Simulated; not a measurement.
# V5Ni4P4, PBE: a self-consistent calculation at fixed positions

Program: an electronic-structure code (development build), plane waves with its own PAW datasets. The cell is a known structure type with other elements put in, then strained and with its atoms displaced. It was generated, and needn't be a real material.

## Input

Lengths are in Å, energies in eV and positions fractional. Keys for the starting density, mixing and convergence are left out.

```yaml
crystal:
  lattice:
    - [-0.016687, -0.04244, 3.524421]
    - [4.938418, -4.962375, 1.798493]
    - [4.965724, 4.972994, -1.845511]
  atoms:
    - { symbol: V, position: [0.451208, 0.003535, 0.996078] }
    - { symbol: V, position: [0.071751, 0.077857, 0.329221] }
    - { symbol: V, position: [0.224096, 0.669855, 0.064577] }
    - { symbol: V, position: [0.933903, 0.911895, 0.690789] }
    - { symbol: V, position: [0.77143, 0.322833, 0.927086] }
    - { symbol: Ni, position: [0.409019, 0.705957, 0.488525] }
    - { symbol: Ni, position: [0.074738, 0.504407, 0.70151] }
    - { symbol: Ni, position: [0.589369, 0.323729, 0.523603] }
    - { symbol: Ni, position: [0.931451, 0.476153, 0.308476] }
    - { symbol: P, position: [0.219188, 0.199313, 0.693207] }
    - { symbol: P, position: [0.431869, 0.299956, 0.213038] }
    - { symbol: P, position: [0.808884, 0.759717, 0.324003] }
    - { symbol: P, position: [0.564829, 0.696882, 0.791072] }
kpoints:
  mp_grid: { grid: [6, 3, 3], shift: [0.5, 0.5, 0.0] }
magnetization:
  spin_polarized: false
scf:
  occupations: { method: fermi_dirac }
  lower_state_search: "off"
hamiltonian:
  pseudopotentials: { kind: paw }
  xc: pbe
basis:
  ecutwfc: 420
```

## Result

- Free energy: -40950.5854 eV per cell, -3150.0450 eV per atom (its zero depends on the PAW datasets)
- Energy extrapolated to zero smearing: -40950.4129 eV per cell
- Valence electrons: 157
- k-points at the start of the run: 27
- Spin: not polarised

Electrons near each atom are the smooth valence density's integral over a sphere (radii in Å: V 1.40, Ni 1.38, P 1.39). The spheres may overlap, only waves up to 11 Å⁻¹ are summed, and the values aren't ionic charges.

| Atom | Electrons |
|---|---|
| V 1 | 12.14 |
| V 2 | 12.05 |
| V 3 | 12.04 |
| V 4 | 12.25 |
| V 5 | 12.07 |
| Ni 6 | 18.42 |
| Ni 7 | 18.24 |
| Ni 8 | 18.19 |
| Ni 9 | 18.42 |
| P 10 | 5.13 |
| P 11 | 5.17 |
| P 12 | 5.45 |
| P 13 | 5.25 |

Long-wave Fourier components of the smooth valence density, as its integral over the cell times exp(-iG·r), in electrons:

| h k l | d, Å | Re | Im |
|---|---|---|---|
| 0 0 1 | 7.005 | -22.9 | 3.27 |
| 0 1 0 | 6.992 | -25.7 | -0.60 |
| 0 1 1 | 4.952 | 13.6 | -0.74 |
| 0 1 -1 | 4.945 | 16.3 | -0.60 |
| 0 0 2 | 3.503 | 7.67 | 2.35 |
| 0 2 0 | 3.496 | 7.31 | 6.01 |
| 1 1 -1 | 3.345 | 5.23 | 0.93 |
| 1 0 -1 | 3.330 | 2.97 | -1.62 |
| 1 1 0 | 3.310 | 10.4 | -5.04 |
| 1 0 0 | 3.294 | 9.26 | -3.73 |
| 0 1 2 | 3.133 | 16.0 | 3.53 |
| 0 1 -2 | 3.130 | -3.17 | 0.53 |
| 0 2 1 | 3.130 | -5.56 | -5.20 |
| 0 2 -1 | 3.126 | 21.2 | -4.90 |

This state isn't known to be the ground state.
